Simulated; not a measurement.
# Si4Cu4Er4, a composed functional: a self-consistent calculation at fixed positions

Program: an electronic-structure code (development build), plane waves with its own PAW datasets. The cell is strained, with displaced atoms. It was generated, and needn't be a real material.

## Input

Lengths are in Å, energies in eV and positions fractional. Keys for the starting density, mixing and convergence are left out.

```yaml
crystal:
  lattice:
    - [6.085753, 3.491448, -0.034638]
    - [-2.06249, 3.550175, 0.021522]
    - [4.024483, -0.014092, 7.234606]
  atoms:
    - { symbol: Si, position: [0.292634, 0.385171, 0.756575] }
    - { symbol: Si, position: [0.797805, 0.869223, 0.745599] }
    - { symbol: Si, position: [0.190511, 0.158031, 0.252674] }
    - { symbol: Si, position: [0.721326, 0.650169, 0.242342] }
    - { symbol: Cu, position: [0.038564, 0.640925, 0.252575] }
    - { symbol: Cu, position: [0.535676, 0.128847, 0.25226] }
    - { symbol: Cu, position: [0.469803, 0.858438, 0.737382] }
    - { symbol: Cu, position: [0.957847, 0.38901, 0.756375] }
    - { symbol: Er, position: [0.006446, 0.002153, 0.98957] }
    - { symbol: Er, position: [0.501858, 0.490304, 0.005] }
    - { symbol: Er, position: [0.259564, 0.736508, 0.497097] }
    - { symbol: Er, position: [0.754939, 0.268268, 0.511413] }
kpoints:
  mp_grid: { grid: [3, 5, 3], shift: [0.0, 0.0, 0.0] }
magnetization:
  spin_polarized: false
scf:
  occupations: { method: gaussian, width: 0.0812 }
  lower_state_search: "off"
hamiltonian:
  pseudopotentials: { kind: paw }
  xc:
    exchange: { pbe: { weight: 1.0, kappa: 1.036, mu: 0.1503 } }
    correlation: pbesol
basis:
  ecutwfc: 420
```

## Result

- Free energy: -76966.6251 eV per cell, -6413.8854 eV per atom (its zero depends on the PAW datasets)
- Energy extrapolated to zero smearing: -76966.4410 eV per cell
- Valence electrons: 180
- k-points at the start of the run: 23
- Spin: not polarised

Electrons near each atom are the smooth valence density's integral over a sphere (radii in Å: Si 1.40, Cu 1.40, Er 1.40). The spheres may overlap, only waves up to 11 Å⁻¹ are summed, and the values aren't ionic charges.

| Atom | Electrons |
|---|---|
| Si 1 | 3.56 |
| Si 2 | 3.58 |
| Si 3 | 3.58 |
| Si 4 | 3.54 |
| Cu 5 | 18.97 |
| Cu 6 | 18.80 |
| Cu 7 | 18.90 |
| Cu 8 | 18.91 |
| Er 9 | 20.11 |
| Er 10 | 20.09 |
| Er 11 | 20.07 |
| Er 12 | 20.10 |

Long-wave Fourier components of the smooth valence density, as its integral over the cell times exp(-iG·r), in electrons:

| h k l | d, Å | Re | Im |
|---|---|---|---|
| 0 0 1 | 7.262 | -1.10 | 1.70 |
| 1 0 0 | 6.342 | -0.27 | 0.58 |
| 1 0 1 | 6.293 | -0.69 | 1.21 |
| 1 0 -1 | 4.003 | 5.09 | -1.29 |
| 1 0 2 | 3.967 | 2.04 | 5.36 |
| 0 1 0 | 3.962 | -4.88 | 1.86 |
| 0 1 -1 | 3.940 | 1.96 | -1.10 |
| 0 0 2 | 3.631 | -4.78 | -0.97 |
| 1 -1 1 | 3.552 | 27.7 | -4.00 |
| 1 1 0 | 3.535 | 29.3 | -0.67 |
| 2 0 1 | 3.508 | 31.5 | -4.83 |
| 1 -1 0 | 3.208 | -44.6 | -1.44 |
| 1 1 1 | 3.184 | 48.2 | 2.14 |
| 1 1 -1 | 3.174 | -47.1 | 1.64 |

This state isn't known to be the ground state.
